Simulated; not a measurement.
# N5Ca6B2, RPBE: a self-consistent calculation at fixed positions

Program: an electronic-structure code (development build), plane waves with its own PAW datasets. The cell is a crystal's, with a point defect. It was generated, and needn't be a real material.

## Input

Lengths are in Å, energies in eV and positions fractional. Keys for the starting density, mixing and convergence are left out.

```yaml
crystal:
  lattice:
    - [7.110971, -0.086001, 0.012032]
    - [-0.043, 3.444678, 0.095453]
    - [3.569407, 0.177887, 8.197344]
  atoms:
    - { symbol: "N", position: [0.336527, 0.996201, 0.327682] }
    - { symbol: "N", position: [0.836678, 0.010315, 0.34134] }
    - { symbol: "N", position: [0.172876, 0.000502, 0.65674] }
    - { symbol: "N", position: [0.676478, 0.020249, 0.660838] }
    - { symbol: Ca, position: [0.125018, 0.512557, 0.270958] }
    - { symbol: Ca, position: [0.610181, 0.47008, 0.271871] }
    - { symbol: Ca, position: [0.384648, 0.506446, 0.714818] }
    - { symbol: Ca, position: [0.884909, 0.494792, 0.719287] }
    - { symbol: "N", position: [0.744604, 0.501782, 0.995617] }
    - { symbol: Ca, position: [0.985704, 0.988454, 0.002604] }
    - { symbol: Ca, position: [0.495354, 0.005265, 0.001765] }
    - { symbol: B, position: [0.238724, 0.999898, 0.494041] }
    - { symbol: B, position: [0.759552, 0.979461, 0.498435] }
kpoints:
  mp_grid: { grid: [3, 5, 3], shift: [0.0, 0.0, 0.5] }
magnetization:
  spin_polarized: false
scf:
  occupations: { method: fermi_dirac, width: 0.1482 }
  lower_state_search: "off"
hamiltonian:
  pseudopotentials: { kind: paw }
  xc: rpbe
basis:
  ecutwfc: 420
```

## Result

- Free energy: -13179.2231 eV per cell, -1013.7864 eV per atom (its zero depends on the PAW datasets)
- Energy extrapolated to zero smearing: -13179.0596 eV per cell
- Valence electrons: 91
- k-points at the start of the run: 23
- Spin: not polarised

Electrons near each atom are the smooth valence density's integral over a sphere (radii in Å: N 1.02, Ca 1.40, B 1.15). The spheres may overlap, only waves up to 11 Å⁻¹ are summed, and the values aren't ionic charges.

| Atom | Electrons |
|---|---|
| N 1 | 5.11 |
| N 2 | 5.17 |
| N 3 | 5.12 |
| N 4 | 5.12 |
| Ca 5 | 8.60 |
| Ca 6 | 8.69 |
| Ca 7 | 8.55 |
| Ca 8 | 8.70 |
| N 9 | 4.81 |
| Ca 10 | 8.60 |
| Ca 11 | 8.61 |
| B 12 | 4.36 |
| B 13 | 4.63 |

Long-wave Fourier components of the smooth valence density, as its integral over the cell times exp(-iG·r), in electrons:

| h k l | d, Å | Re | Im |
|---|---|---|---|
| 0 0 1 | 8.182 | 1.52 | -0.65 |
| 1 0 1 | 6.531 | -1.65 | 5.88 |
| 1 0 0 | 6.510 | -0.26 | 4.72 |
| 1 0 2 | 4.337 | 0.18 | 5.54 |
| 1 0 -1 | 4.318 | 0.46 | 4.03 |
| 0 0 2 | 4.091 | -11.8 | -2.23 |
| 2 0 1 | 3.555 | 1.95 | -0.31 |
| 0 1 0 | 3.440 | 2.15 | -0.82 |
| 2 0 2 | 3.265 | 2.72 | 0.95 |
| 2 0 0 | 3.255 | -0.37 | 1.69 |
| 0 1 1 | 3.235 | 0.94 | 0.04 |
| 0 1 -1 | 3.111 | 1.82 | 0.99 |
| 1 -1 0 | 3.099 | -1.13 | -4.31 |
| 1 -1 1 | 3.045 | -0.78 | -3.67 |

This state isn't known to be the ground state.
